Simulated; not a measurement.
# La2O2I2, PBE: a self-consistent calculation at fixed positions

Program: an electronic-structure code (development build), plane waves with its own PAW datasets. The cell matches entry 9009171 of the Crystallography Open Database, at 0.982 times its volume per atom.

## Input

Lengths are in Å, energies in eV and positions fractional. Keys for the starting density, mixing and convergence are left out.

```yaml
crystal:
  lattice:
    - [4.119274, 0.0, 0.0]
    - [0.0, 4.119274, 0.0]
    - [0.0, 0.0, 9.071547]
  atoms:
    - { symbol: La, position: [0.0, 0.5, 0.135], spin: 0.1667 }
    - { symbol: La, position: [0.5, 0.0, 0.865], spin: 0.1667 }
    - { symbol: O, position: [0.0, 0.0, 0.0], spin: 0.1667 }
    - { symbol: O, position: [0.5, 0.5, 0.0], spin: 0.1667 }
    - { symbol: I, position: [0.0, 0.5, 0.66], spin: 0.1667 }
    - { symbol: I, position: [0.5, 0.0, 0.34], spin: 0.1667 }
kpoints:
  mp_grid: { grid: [5, 5, 2], shift: [0.5, 0.5, 0.0] }
magnetization:
  spin_polarized: true
scf:
  occupations: { method: fermi_dirac, width: 0.0364 }
hamiltonian:
  pseudopotentials: { kind: paw }
  xc: pbe
basis:
  ecutwfc: 420
total_charge: 1.0
```

## Result

- Free energy: -28680.3189 eV per cell, -4780.0532 eV per atom (its zero depends on the PAW datasets)
- Energy extrapolated to zero smearing: -28680.3033 eV per cell
- Valence electrons: 67
- k-points at the start of the run: 12
- Spin: collinear, with every site's spin moment under 0.01 μB

Electrons near each atom are the smooth valence density's integral over a sphere (radii in Å: La 1.40, O 0.95, I 1.40). The spheres may overlap, only waves up to 11 Å⁻¹ are summed, and the values aren't ionic charges.

| Atom | Electrons |
|---|---|
| La 1 | 8.19 |
| La 2 | 8.19 |
| O 3 | 5.65 |
| O 4 | 5.65 |
| I 5 | 14.98 |
| I 6 | 14.98 |

Long-wave Fourier components of the smooth valence density, as its integral over the cell times exp(-iG·r), in electrons:

| h k l | d, Å | Re | Im |
|---|---|---|---|
| 0 0 1 | 9.072 | 7.39 | 0.00 |
| 0 0 2 | 4.536 | -2.01 | 0.00 |
| 0 1 1 | 3.751 | 0.00 | -11.9 |
| 0 1 -1 | 3.751 | 0.00 | 11.9 |
| 1 0 1 | 3.751 | 0.00 | 11.9 |
| 1 0 -1 | 3.751 | 0.00 | -11.9 |
| 0 1 2 | 3.049 | 0.00 | 26.8 |
| 0 1 -2 | 3.049 | 0.00 | -26.8 |
| 1 0 2 | 3.049 | 0.00 | -26.8 |
| 1 0 -2 | 3.049 | 0.00 | 26.8 |
| 0 0 3 | 3.024 | 22.4 | 0.00 |
| 1 1 0 | 2.913 | -18.3 | 0.00 |
| 1 -1 0 | 2.913 | -18.3 | 0.00 |
| 1 1 1 | 2.773 | 14.0 | 0.00 |

This state isn't known to be the ground state.
